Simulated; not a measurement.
# C8Ca4, a composed functional: a self-consistent calculation at fixed positions

Program: an electronic-structure code (development build), plane waves with its own PAW datasets. The cell is strained, with displaced atoms. It was generated, and needn't be a real material.

## Input

Lengths are in Å, energies in eV and positions fractional. Keys for the starting density, mixing and convergence are left out.

```yaml
crystal:
  lattice:
    - [4.31659908, 6.03896029, -0.00046828]
    - [4.26599609, -6.01795005, -0.00058373]
    - [0.17625198, 0.23803442, -4.00456455]
  atoms:
    - { symbol: C, position: [0.31016146, 0.060161, 0.81077126] }
    - { symbol: C, position: [0.68799275, 0.93492703, 0.18163563] }
    - { symbol: Ca, position: [0.51383397, 0.23684214, 0.28605609] }
    - { symbol: Ca, position: [0.48562896, 0.76597891, 0.71658314] }
    - { symbol: Ca, position: [0.98355537, 0.77145372, 0.22221359] }
    - { symbol: Ca, position: [0.01472418, 0.2307552, 0.78958802] }
    - { symbol: C, position: [0.19014439, 0.93915327, 0.68482532] }
    - { symbol: C, position: [0.81397156, 0.06519785, 0.31420509] }
    - { symbol: C, position: [0.7539549, 0.42921413, 0.68788597] }
    - { symbol: C, position: [0.24445553, 0.56875271, 0.30357803] }
    - { symbol: C, position: [0.75467421, 0.57120891, 0.79885649] }
    - { symbol: C, position: [0.25300993, 0.43419199, 0.19315337] }
kpoints:
  mp_grid: { grid: [3, 3, 5], shift: [0.0, 0.5, 0.0] }
magnetization:
  spin_polarized: false
scf:
  occupations: { method: fermi_dirac }
  lower_state_search: "off"
hamiltonian:
  pseudopotentials: { kind: paw }
  xc: { exchange: r2scan, correlation: pbe }
basis:
  ecutwfc: 500
```

## Result

- Free energy: -9298.8001 eV per cell, -774.9000 eV per atom (its zero depends on the PAW datasets)
- Energy extrapolated to zero smearing: -9298.8001 eV per cell
- Valence electrons: 72
- k-points at the start of the run: 23
- Spin: not polarised

Electrons near each atom are the smooth valence density's integral over a sphere (radii in Å: C 1.06, Ca 1.40). The spheres may overlap, only waves up to 11 Å⁻¹ are summed, and the values aren't ionic charges.

| Atom | Electrons |
|---|---|
| C 1 | 4.48 |
| C 2 | 4.29 |
| Ca 3 | 8.33 |
| Ca 4 | 8.33 |
| Ca 5 | 8.34 |
| Ca 6 | 8.34 |
| C 7 | 4.48 |
| C 8 | 4.29 |
| C 9 | 4.57 |
| C 10 | 4.65 |
| C 11 | 4.57 |
| C 12 | 4.66 |

Long-wave Fourier components of the smooth valence density, as its integral over the cell times exp(-iG·r), in electrons:

| h k l | d, Å | Re | Im |
|---|---|---|---|
| 1 0 0 | 6.997 | 0.30 | -0.02 |
| 0 1 0 | 6.970 | 3.92 | 0.06 |
| 1 -1 0 | 6.018 | 0.47 | -0.03 |
| 1 1 0 | 4.287 | 0.26 | -0.06 |
| 0 0 1 | 4.005 | -0.27 | -0.02 |
| 2 -1 0 | 3.639 | 7.22 | 0.05 |
| 1 -2 0 | 3.628 | 0.51 | -0.21 |
| 1 0 1 | 3.586 | 4.48 | -0.25 |
| 2 0 0 | 3.498 | 5.41 | 0.45 |
| 0 2 0 | 3.485 | -9.90 | 0.33 |
| 0 1 1 | 3.474 | 0.18 | 0.01 |
| 0 1 -1 | 3.470 | 0.26 | -0.44 |
| 1 -1 1 | 3.429 | -1.09 | 0.59 |
| 1 0 -1 | 3.375 | 2.22 | -0.10 |

This state isn't known to be the ground state.
